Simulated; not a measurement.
# Ni2Gd, a composed functional: a self-consistent calculation at fixed positions

Program: an electronic-structure code (development build), plane waves with its own PAW datasets. The cell is a known structure type with other elements put in, at an estimated volume. It was generated, and needn't be a real material.

## Input

Lengths are in Å, energies in eV and positions fractional. Keys for the starting density, mixing and convergence are left out.

```yaml
crystal:
  lattice:
    - [1.94890262, 3.37559773, 0.0]
    - [-1.94890262, 3.37559773, 0.0]
    - [0.0, 0.0, 3.78362739]
  atoms:
    - { symbol: Ni, position: [0.3333, 0.3334, 0.5] }
    - { symbol: Ni, position: [0.6666, 0.6667, 0.5] }
    - { symbol: Gd, position: [0.0, 0.0, 0.0] }
kpoints:
  mp_grid: { grid: [5, 5, 5], shift: [0.0, 0.0, 0.5] }
magnetization:
  spin_polarized: false
scf:
  occupations: { method: fermi_dirac }
  lower_state_search: "off"
hamiltonian:
  pseudopotentials: { kind: paw }
  xc: { exchange: rpbe, correlation: lda }
basis:
  ecutwfc: 420
```

## Result

- Free energy: -21161.2547 eV per cell, -7053.7516 eV per atom (its zero depends on the PAW datasets)
- Energy extrapolated to zero smearing: -21160.8891 eV per cell
- Valence electrons: 54
- k-points at the start of the run: 27
- Spin: not polarised

Electrons near each atom are the smooth valence density's integral over a sphere (radii in Å: Ni 1.38, Gd 1.40). The spheres may overlap, only waves up to 11 Å⁻¹ are summed, and the values aren't ionic charges.

| Atom | Electrons |
|---|---|
| Ni 1 | 17.97 |
| Ni 2 | 17.97 |
| Gd 3 | 15.93 |

Long-wave Fourier components of the smooth valence density, as its integral over the cell times exp(-iG·r), in electrons:

| h k l | d, Å | Re | Im |
|---|---|---|---|
| 0 0 1 | 3.784 | -17.6 | 0.00 |
| 0 1 0 | 3.376 | -2.79 | 0.00 |
| 1 0 0 | 3.376 | -2.79 | 0.00 |
| 1 1 0 | 3.376 | -2.78 | 0.00 |
| 0 1 1 | 2.519 | 21.3 | 0.00 |
| 0 1 -1 | 2.519 | 21.3 | 0.00 |
| 1 0 1 | 2.519 | 21.3 | 0.00 |
| 1 0 -1 | 2.519 | 21.3 | 0.00 |
| 1 1 1 | 2.519 | 21.3 | 0.00 |
| 1 1 -1 | 2.519 | 21.3 | 0.00 |
| 1 -1 0 | 1.949 | 26.9 | 0.01 |
| 1 2 0 | 1.949 | 26.9 | -0.01 |
| 2 1 0 | 1.949 | 26.9 | 0.01 |
| 0 0 2 | 1.892 | 25.9 | 0.00 |

A later search on this cell and these settings reached a state 63 meV per atom lower, so the state above isn't the ground state.
